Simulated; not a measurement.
# O6Si3, r2SCAN: a self-consistent calculation at fixed positions

Program: an electronic-structure code (development build), plane waves with its own PAW datasets. The cell is strained, with displaced atoms. It was generated, and needn't be a real material.

## Input

Lengths are in Å, energies in eV and positions fractional. Keys for the starting density, mixing and convergence are left out.

```yaml
crystal:
  lattice:
    - [2.399444, 4.09375, 0.201009]
    - [-2.148507, 3.948871, 0.092582]
    - [0.122764, 0.191919, 5.238806]
  atoms:
    - { symbol: O, position: [0.403526, 0.890169, 0.228633] }
    - { symbol: O, position: [0.731119, 0.384724, 0.555584] }
    - { symbol: O, position: [0.878239, 0.723105, 0.907964] }
    - { symbol: O, position: [0.316589, 0.106144, 0.772608] }
    - { symbol: O, position: [0.109896, 0.591785, 0.42429] }
    - { symbol: O, position: [0.609152, 0.28039, 0.107525] }
    - { symbol: Si, position: [0.436296, 0.531615, 0.341021] }
    - { symbol: Si, position: [0.996401, 0.476286, 0.67737] }
    - { symbol: Si, position: [0.537041, 0.977823, 0.008388] }
kpoints:
  mp_grid: { grid: [5, 5, 4], shift: [0.5, 0.5, 0.5] }
magnetization:
  spin_polarized: false
scf:
  occupations: { method: fermi_dirac }
  lower_state_search: "off"
hamiltonian:
  pseudopotentials: { kind: paw }
  xc: r2scan
basis:
  ecutwfc: 500
```

## Result

- Free energy: -5336.7681 eV per cell, -592.9742 eV per atom (its zero depends on the PAW datasets)
- Energy extrapolated to zero smearing: -5336.7681 eV per cell
- Valence electrons: 48
- k-points at the start of the run: 50
- Spin: not polarised

Electrons near each atom are the smooth valence density's integral over a sphere (radii in Å: O 0.95, Si 1.40). The spheres may overlap, only waves up to 11 Å⁻¹ are summed, and the values aren't ionic charges.

| Atom | Electrons |
|---|---|
| O 1 | 6.21 |
| O 2 | 5.92 |
| O 3 | 6.19 |
| O 4 | 6.03 |
| O 5 | 6.19 |
| O 6 | 6.05 |
| Si 7 | 8.12 |
| Si 8 | 7.53 |
| Si 9 | 9.23 |

Long-wave Fourier components of the smooth valence density, as its integral over the cell times exp(-iG·r), in electrons:

| h k l | d, Å | Re | Im |
|---|---|---|---|
| 0 0 1 | 5.224 | 0.45 | -1.12 |
| 1 0 0 | 4.056 | -4.85 | 0.86 |
| 1 1 0 | 4.008 | -5.46 | 0.66 |
| 0 1 0 | 3.850 | -3.42 | -0.27 |
| 1 0 1 | 3.327 | -6.41 | 9.25 |
| 1 1 1 | 3.295 | -2.96 | -4.47 |
| 0 1 -1 | 3.104 | 5.42 | 0.34 |
| 0 1 1 | 3.095 | 11.2 | 1.68 |
| 1 0 -1 | 3.093 | -2.77 | -3.09 |
| 1 1 -1 | 3.076 | -5.58 | 9.56 |
| 0 0 2 | 2.612 | 0.10 | 0.55 |
| 2 1 0 | 2.366 | -5.66 | 13.1 |
| 1 0 2 | 2.275 | 10.5 | 16.0 |
| 1 -1 0 | 2.269 | -8.35 | -11.6 |

This state isn't known to be the ground state.
